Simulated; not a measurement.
# Th2As2, PBE: a self-consistent calculation at fixed positions

Program: an electronic-structure code (development build), plane waves with its own PAW datasets. The cell is strained, with displaced atoms. It was generated, and needn't be a real material.

## Input

Lengths are in Å, energies in eV and positions fractional. Keys for the starting density, mixing and convergence are left out.

```yaml
crystal:
  lattice:
    - [-3.004319, -0.010902, 2.93948]
    - [3.040297, 0.031449, 2.975458]
    - [0.042352, 6.048475, 0.020547]
  atoms:
    - { symbol: Th, position: [0.998409, 0.970673, 0.018859] }
    - { symbol: Th, position: [0.478641, 0.45543, 0.497512] }
    - { symbol: As, position: [0.034343, 0.008269, 0.52025] }
    - { symbol: As, position: [0.508662, 0.502315, 0.011156] }
kpoints:
  mp_grid: { grid: [4, 4, 3], shift: [0.0, 0.5, 0.5] }
magnetization:
  spin_polarized: false
scf:
  occupations: { method: fermi_dirac }
  lower_state_search: "off"
hamiltonian:
  pseudopotentials: { kind: paw }
  xc: pbe
basis:
  ecutwfc: 420
```

## Result

- Free energy: -36184.6391 eV per cell, -9046.1598 eV per atom (its zero depends on the PAW datasets)
- Energy extrapolated to zero smearing: -36184.5905 eV per cell
- Valence electrons: 54
- k-points at the start of the run: 24
- Spin: not polarised

Electrons near each atom are the smooth valence density's integral over a sphere (radii in Å: Th 1.40, As 1.40). The spheres may overlap, only waves up to 11 Å⁻¹ are summed, and the values aren't ionic charges.

| Atom | Electrons |
|---|---|
| Th 1 | 8.54 |
| Th 2 | 8.58 |
| As 3 | 14.39 |
| As 4 | 14.34 |

Long-wave Fourier components of the smooth valence density, as its integral over the cell times exp(-iG·r), in electrons:

| h k l | d, Å | Re | Im |
|---|---|---|---|
| 0 0 1 | 6.048 | 0.01 | -0.42 |
| 0 1 0 | 4.253 | 0.12 | -1.08 |
| 1 0 0 | 4.202 | -0.21 | -2.77 |
| 0 1 1 | 3.503 | -12.2 | 4.76 |
| 1 0 -1 | 3.459 | -12.3 | 2.04 |
| 0 1 -1 | 3.455 | -12.6 | 1.34 |
| 1 0 1 | 3.443 | -11.6 | 5.31 |
| 0 0 2 | 3.024 | 27.5 | -4.76 |
| 1 -1 0 | 3.022 | 27.8 | -3.29 |
| 1 1 0 | 2.957 | 26.5 | -1.18 |
| 1 -1 -1 | 2.719 | 0.01 | 0.96 |
| 1 -1 1 | 2.688 | 0.21 | 1.18 |
| 1 1 1 | 2.664 | 0.89 | 1.30 |
| 1 1 -1 | 2.650 | 0.19 | 1.10 |

This state isn't known to be the ground state.
